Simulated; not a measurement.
# BF4GeEu, a composed functional: a self-consistent calculation at fixed positions

Program: an electronic-structure code (development build), plane waves with its own PAW datasets. The cell is a known structure type with other elements put in, then strained and with its atoms displaced. It was generated, and needn't be a real material.

## Input

Lengths are in Å, energies in eV and positions fractional. Keys for the starting density, mixing and convergence are left out.

```yaml
crystal:
  lattice:
    - [0.001294, 5.062502, -0.002056]
    - [5.061362, 0.001294, 0.005967]
    - [2.526754, 2.533474, -3.872489]
  atoms:
    - { symbol: B, position: [0.75509, 0.247843, 0.500116] }
    - { symbol: F, position: [0.42055, 0.304364, 0.723934] }
    - { symbol: F, position: [0.693055, 0.154442, 0.26982] }
    - { symbol: F, position: [0.846531, 0.964599, 0.742248] }
    - { symbol: F, position: [0.037606, 0.59042, 0.260128] }
    - { symbol: Ge, position: [0.999974, 0.006228, 0.994665] }
    - { symbol: Eu, position: [0.50263, 0.505728, 0.998219] }
kpoints:
  mp_grid: { grid: [4, 4, 5], shift: [0.0, 0.5, 0.0] }
magnetization:
  spin_polarized: false
scf:
  occupations: { method: gaussian, width: 0.0218 }
  lower_state_search: "off"
hamiltonian:
  pseudopotentials: { kind: paw }
  xc:
    exchange: { pbe: { weight: 1.0, kappa: 0.61, mu: 0.2742 } }
    correlation: pbe
basis:
  ecutwfc: 420
```

## Result

- Free energy: -16524.0639 eV per cell, -2360.5806 eV per atom (its zero depends on the PAW datasets)
- Energy extrapolated to zero smearing: -16524.0634 eV per cell
- Valence electrons: 62
- k-points at the start of the run: 40
- Spin: not polarised

Electrons near each atom are the smooth valence density's integral over a sphere (radii in Å: B 1.15, F 0.96, Ge 1.40, Eu 1.40). The spheres may overlap, only waves up to 11 Å⁻¹ are summed, and the values aren't ionic charges.

| Atom | Electrons |
|---|---|
| B 1 | 3.10 |
| F 2 | 6.78 |
| F 3 | 6.79 |
| F 4 | 6.80 |
| F 5 | 6.78 |
| Ge 6 | 13.42 |
| Eu 7 | 14.97 |

Long-wave Fourier components of the smooth valence density, as its integral over the cell times exp(-iG·r), in electrons:

| h k l | d, Å | Re | Im |
|---|---|---|---|
| 0 1 0 | 4.242 | 1.16 | -7.93 |
| 1 0 1 | 4.240 | 1.56 | -7.33 |
| 1 0 0 | 4.237 | 0.94 | 8.33 |
| 0 1 1 | 4.233 | 1.48 | 8.90 |
| 0 0 1 | 3.874 | 18.6 | 0.45 |
| 1 1 1 | 3.580 | 17.9 | -0.57 |
| 1 -1 0 | 3.578 | 17.7 | 0.28 |
| 1 -1 1 | 2.632 | 18.0 | 18.0 |
| 1 1 0 | 2.631 | 18.9 | 16.3 |
| 1 1 2 | 2.628 | 18.5 | -16.4 |
| 1 -1 -1 | 2.626 | 19.0 | -16.3 |
| 2 0 1 | 2.531 | 3.53 | -0.11 |
| 0 2 1 | 2.531 | 4.10 | -0.26 |
| 0 1 -1 | 2.303 | -1.31 | -2.88 |

This state isn't known to be the ground state.
